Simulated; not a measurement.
# Tm2O2, LDA: a self-consistent calculation at fixed positions

Program: an electronic-structure code (development build), plane waves with its own PAW datasets. The cell is a known structure type with other elements put in, at an estimated volume. It was generated, and needn't be a real material.

## Input

Lengths are in Å, energies in eV and positions fractional. Keys for the starting density, mixing and convergence are left out.

```yaml
crystal:
  lattice:
    - [3.40013217, 0.0, 0.0]
    - [-1.70006658, 2.94460486, 0.0]
    - [0.0, 0.0, 5.51985912]
  atoms:
    - { symbol: Tm, position: [0.66667, 0.33333, 0.0] }
    - { symbol: Tm, position: [0.33334, 0.66667, 0.5] }
    - { symbol: O, position: [0.66667, 0.33333, 0.378] }
    - { symbol: O, position: [0.33334, 0.66667, 0.878] }
kpoints:
  mp_grid: { grid: [6, 6, 3], shift: [0.0, 0.0, 0.0] }
magnetization:
  spin_polarized: false
scf:
  occupations: { method: tetrahedron }
  lower_state_search: "off"
hamiltonian:
  pseudopotentials: { kind: paw }
  xc: lda
basis:
  ecutwfc: 420
```

## Result

- Free energy: -26480.7019 eV per cell, -6620.1755 eV per atom (its zero depends on the PAW datasets)
- Valence electrons: 58
- k-points at the start of the run: 14
- Spin: not polarised

Electrons near each atom are the smooth valence density's integral over a sphere (radii in Å: Tm 1.40, O 0.95). The spheres may overlap, only waves up to 11 Å⁻¹ are summed, and the values aren't ionic charges.

| Atom | Electrons |
|---|---|
| Tm 1 | 21.60 |
| Tm 2 | 21.60 |
| O 3 | 5.85 |
| O 4 | 5.85 |

Long-wave Fourier components of the smooth valence density, as its integral over the cell times exp(-iG·r), in electrons:

| h k l | d, Å | Re | Im |
|---|---|---|---|
| 0 1 0 | 2.945 | -20.2 | 0.00 |
| 1 0 0 | 2.945 | -20.2 | 0.00 |
| 1 -1 0 | 2.945 | -20.2 | 0.00 |
| 0 0 2 | 2.760 | 30.5 | 8.55 |
| 0 1 1 | 2.598 | -4.90 | -20.0 |
| 0 1 -1 | 2.598 | 4.90 | -20.0 |
| 1 0 1 | 2.598 | 4.90 | 20.0 |
| 1 0 -1 | 2.598 | -4.90 | 20.0 |
| 1 -1 1 | 2.598 | -4.90 | -20.0 |
| 1 -1 -1 | 2.598 | 4.90 | -20.0 |
| 0 1 2 | 2.014 | -11.8 | -3.07 |
| 0 1 -2 | 2.014 | -11.8 | 3.07 |
| 1 0 2 | 2.014 | -11.8 | -3.07 |
| 1 0 -2 | 2.014 | -11.8 | 3.07 |

This state isn't known to be the ground state.
